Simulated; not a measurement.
# B4O6, Hartree-Fock: a self-consistent calculation at fixed positions

Program: an electronic-structure code (development build), plane waves with its own PAW datasets. The cell is a known structure type with other elements put in, at an estimated volume. It was generated, and needn't be a real material.

## Input

Lengths are in Å, energies in eV and positions fractional. Keys for the starting density, mixing and convergence are left out.

```yaml
crystal:
  lattice:
    - [2.089793, 3.61962, 0.0]
    - [-2.089793, 3.61962, 0.0]
    - [0.0, -2.413077, 3.762301]
  atoms:
    - { symbol: B, position: [0.35596, 0.35596, 0.06788] }
    - { symbol: B, position: [0.14404, 0.14404, 0.43212] }
    - { symbol: B, position: [0.64404, 0.64404, 0.93212] }
    - { symbol: B, position: [0.85596, 0.85596, 0.56788] }
    - { symbol: O, position: [0.5526, 0.9474, 0.75] }
    - { symbol: O, position: [0.25, 0.5526, 0.75] }
    - { symbol: O, position: [0.9474, 0.25, 0.75] }
    - { symbol: O, position: [0.4474, 0.0526, 0.25] }
    - { symbol: O, position: [0.75, 0.4474, 0.25] }
    - { symbol: O, position: [0.0526, 0.75, 0.25] }
kpoints:
  mp_grid: { grid: [3, 3, 3], shift: [0, 0, 0] }
magnetization:
  spin_polarized: false
scf:
  occupations: { method: fermi_dirac, width: 0.052 }
hamiltonian:
  pseudopotentials: { kind: paw }
  xc: hf
basis:
  ecutwfc: 420
```

## Result

The hybrid ran on the mesh above. Its free energy and density were then corrected to a 5×5×5 mesh, by adding the change that a PBE run showed between the two meshes.

- Free energy: -3961.4240 eV per cell, -396.1424 eV per atom (its zero depends on the PAW datasets)
- Valence electrons: 48
- k-points at the start of the run: 6
- Spin: not polarised

Electrons near each atom are the smooth valence density's integral over a sphere (radii in Å: B 1.15, O 0.95). The spheres may overlap, only waves up to 11 Å⁻¹ are summed, and the values aren't ionic charges.

| Atom | Electrons |
|---|---|
| B 1 | 3.75 |
| B 2 | 3.75 |
| B 3 | 3.75 |
| B 4 | 3.75 |
| O 5 | 6.10 |
| O 6 | 6.10 |
| O 7 | 6.10 |
| O 8 | 6.10 |
| O 9 | 6.10 |
| O 10 | 6.10 |

Long-wave Fourier components of the smooth valence density, as its integral over the cell times exp(-iG·r), in electrons:

| h k l | d, Å | Re | Im |
|---|---|---|---|
| 0 1 -1 | 3.047 | -4.15 | 0.00 |
| 1 1 0 | 3.047 | -4.15 | 0.00 |
| 1 0 -1 | 3.047 | -4.15 | 0.00 |
| 0 1 1 | 2.225 | 0.66 | 0.00 |
| 1 0 1 | 2.225 | 0.66 | 0.00 |
| 1 1 -2 | 2.225 | 0.66 | 0.00 |
| 1 2 -1 | 2.090 | -7.81 | 0.00 |
| 1 -1 0 | 2.090 | -7.81 | 0.00 |
| 2 1 -1 | 2.090 | -7.81 | 0.00 |
| 0 0 2 | 1.881 | -16.5 | 0.00 |
| 1 2 0 | 1.827 | -13.7 | 0.00 |
| 1 2 -2 | 1.827 | 13.7 | 0.00 |
| 1 -1 1 | 1.827 | -13.7 | 0.00 |
| 1 -1 -1 | 1.827 | 13.7 | 0.00 |

This state isn't known to be the ground state.
